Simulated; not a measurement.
# K4O12Mn2W2, a composed functional: a self-consistent calculation at fixed positions

Program: an electronic-structure code (development build), plane waves with its own PAW datasets. The cell is disordered. It was generated, and needn't be a real material.

## Input

Lengths are in Å, energies in eV and positions fractional. Keys for the starting density, mixing and convergence are left out.

```yaml
crystal:
  lattice:
    - [6.087011, -0.381967, -1.484293]
    - [1.27269, 6.556485, -0.323509]
    - [0.329685, -0.945395, 7.580196]
  atoms:
    - { symbol: K, position: [0.611467, 0.84988, 0.133788] }
    - { symbol: K, position: [0.694064, 0.903209, 0.725163] }
    - { symbol: K, position: [0.133229, 0.623207, 0.241602] }
    - { symbol: K, position: [0.61926, 0.391486, 0.670328] }
    - { symbol: O, position: [0.982434, 0.031046, 0.401608] }
    - { symbol: O, position: [0.018315, 0.99097, 0.036102] }
    - { symbol: O, position: [0.068863, 0.30227, 0.645676] }
    - { symbol: O, position: [0.13979, 0.569615, 0.582995] }
    - { symbol: O, position: [0.958172, 0.571332, 0.722689] }
    - { symbol: O, position: [0.010383, 0.34807, 0.869145] }
    - { symbol: O, position: [0.167916, 0.201394, 0.090344] }
    - { symbol: O, position: [0.412203, 0.16643, 0.007322] }
    - { symbol: O, position: [0.124388, 0.710623, 0.884892] }
    - { symbol: O, position: [0.32602, 0.745243, 0.635939] }
    - { symbol: O, position: [0.05746, 0.826785, 0.544993] }
    - { symbol: O, position: [0.040367, 0.368047, 0.431987] }
    - { symbol: Mn, position: [0.388909, 0.476391, 0.964162] }
    - { symbol: Mn, position: [0.757259, 0.587587, 0.412357] }
    - { symbol: W, position: [0.783032, 0.276926, 0.126243] }
    - { symbol: W, position: [0.317834, 0.122809, 0.380568] }
kpoints:
  mp_grid: { grid: [3, 3, 3], shift: [0.5, 0.5, 0.0] }
magnetization:
  spin_polarized: false
scf:
  occupations: { method: fermi_dirac, width: 0.0127 }
  lower_state_search: "off"
hamiltonian:
  pseudopotentials: { kind: paw }
  xc: { exchange: r2scan, correlation: pbe }
basis:
  ecutwfc: 500
```

## Result

- Free energy: -41532.1354 eV per cell, -2076.6068 eV per atom (its zero depends on the PAW datasets)
- Energy extrapolated to zero smearing: -41532.1332 eV per cell
- Valence electrons: 166
- k-points at the start of the run: 14
- Spin: not polarised

Electrons near each atom are the smooth valence density's integral over a sphere (radii in Å: K 1.40, O 0.95, Mn 1.40, W 1.40). The spheres may overlap, only waves up to 11 Å⁻¹ are summed, and the values aren't ionic charges.

| Atom | Electrons |
|---|---|
| K 1 | 7.95 |
| K 2 | 7.90 |
| K 3 | 7.95 |
| K 4 | 7.96 |
| O 5 | 5.42 |
| O 6 | 5.40 |
| O 7 | 5.37 |
| O 8 | 5.45 |
| O 9 | 5.45 |
| O 10 | 5.40 |
| O 11 | 5.43 |
| O 12 | 5.47 |
| O 13 | 5.40 |
| O 14 | 5.42 |
| O 15 | 5.38 |
| O 16 | 5.57 |
| Mn 17 | 14.04 |
| Mn 18 | 14.07 |
| W 19 | 11.81 |
| W 20 | 11.85 |

Long-wave Fourier components of the smooth valence density, as its integral over the cell times exp(-iG·r), in electrons:

| h k l | d, Å | Re | Im |
|---|---|---|---|
| 0 0 1 | 7.441 | -2.12 | -3.92 |
| 0 1 0 | 6.559 | -21.4 | -8.05 |
| 1 0 0 | 6.131 | 19.8 | -8.53 |
| 0 1 -1 | 5.301 | 12.9 | -1.84 |
| 1 0 -1 | 5.174 | -18.9 | -5.53 |
| 1 1 0 | 4.747 | -7.51 | -1.26 |
| 0 1 1 | 4.612 | -6.25 | -26.8 |
| 1 1 -1 | 4.499 | 28.6 | 9.99 |
| 1 0 1 | 4.386 | -11.4 | -4.90 |
| 1 -1 0 | 4.252 | 0.37 | -2.62 |
| 1 -1 -1 | 3.733 | 13.0 | 23.2 |
| 0 0 2 | 3.720 | 17.0 | -4.50 |
| 1 -1 1 | 3.652 | -4.46 | 8.79 |
| 1 1 1 | 3.640 | 1.06 | 18.9 |

This state isn't known to be the ground state.
